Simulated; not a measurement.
# PbSc3, r2SCAN with spin-orbit coupling: a self-consistent calculation at fixed positions

Program: an electronic-structure code (development build), plane waves with its own PAW datasets. The cell is a known structure type with other elements put in, then strained and with its atoms displaced. It was generated, and needn't be a real material.

## Input

Lengths are in Å, energies in eV and positions fractional. Keys for the starting density, mixing and convergence are left out.

```yaml
crystal:
  lattice:
    - [4.537171, -0.004733, 0.004696]
    - [-0.004733, 4.541261, -0.003835]
    - [0.004696, -0.003835, 4.583596]
  atoms:
    - { symbol: Pb, position: [0.006076, 0.979347, 0.992402] }
    - { symbol: Sc, position: [0.018267, 0.468076, 0.504752] }
    - { symbol: Sc, position: [0.438987, 0.028153, 0.548689] }
    - { symbol: Sc, position: [0.48434, 0.446116, 0.055495] }
kpoints:
  mp_grid: { grid: [4, 4, 4], shift: [0.5, 0.0, 0.0] }
magnetization:
  noncollinear: true
  spin_orbit: true
scf:
  occupations: { method: gaussian, width: 0.1273 }
hamiltonian:
  pseudopotentials: { kind: paw_fr }
  xc: r2scan
basis:
  ecutwfc: 500
```

## Result

- Free energy: -18307.7848 eV per cell, -4576.9462 eV per atom (its zero depends on the PAW datasets)
- Energy extrapolated to zero smearing: -18307.7560 eV per cell
- Valence electrons: 47
- k-points at the start of the run: 32
- Spin: spinor wavefunctions, with every site's spin moment under 0.01 μB

Electrons near each atom are the smooth valence density's integral over a sphere (radii in Å: Pb 1.40, Sc 1.40). The spheres may overlap, only waves up to 11 Å⁻¹ are summed, and the values aren't ionic charges.

| Atom | Electrons |
|---|---|
| Pb 1 | 12.29 |
| Sc 2 | 9.54 |
| Sc 3 | 9.59 |
| Sc 4 | 9.53 |

Long-wave Fourier components of the smooth valence density, as its integral over the cell times exp(-iG·r), in electrons:

| h k l | d, Å | Re | Im |
|---|---|---|---|
| 0 0 1 | 4.584 | 1.94 | 0.41 |
| 0 1 0 | 4.541 | 2.48 | -4.64 |
| 1 0 0 | 4.537 | 2.64 | -5.39 |
| 0 1 -1 | 3.229 | 2.96 | -2.83 |
| 1 0 1 | 3.228 | 1.82 | 3.23 |
| 0 1 1 | 3.223 | 2.08 | 5.76 |
| 1 0 -1 | 3.221 | 0.70 | 1.28 |
| 1 -1 0 | 3.213 | 2.67 | -4.40 |
| 1 1 0 | 3.206 | 0.97 | 1.70 |
| 1 -1 1 | 2.634 | 21.7 | -4.38 |
| 1 -1 -1 | 2.628 | 20.7 | 1.92 |
| 1 1 1 | 2.628 | 23.0 | 1.16 |
| 1 1 -1 | 2.627 | 20.7 | 7.56 |
| 0 0 2 | 2.292 | 17.7 | -5.60 |

A later search on this cell and these settings reached a lower state, so the state above isn't the ground state.
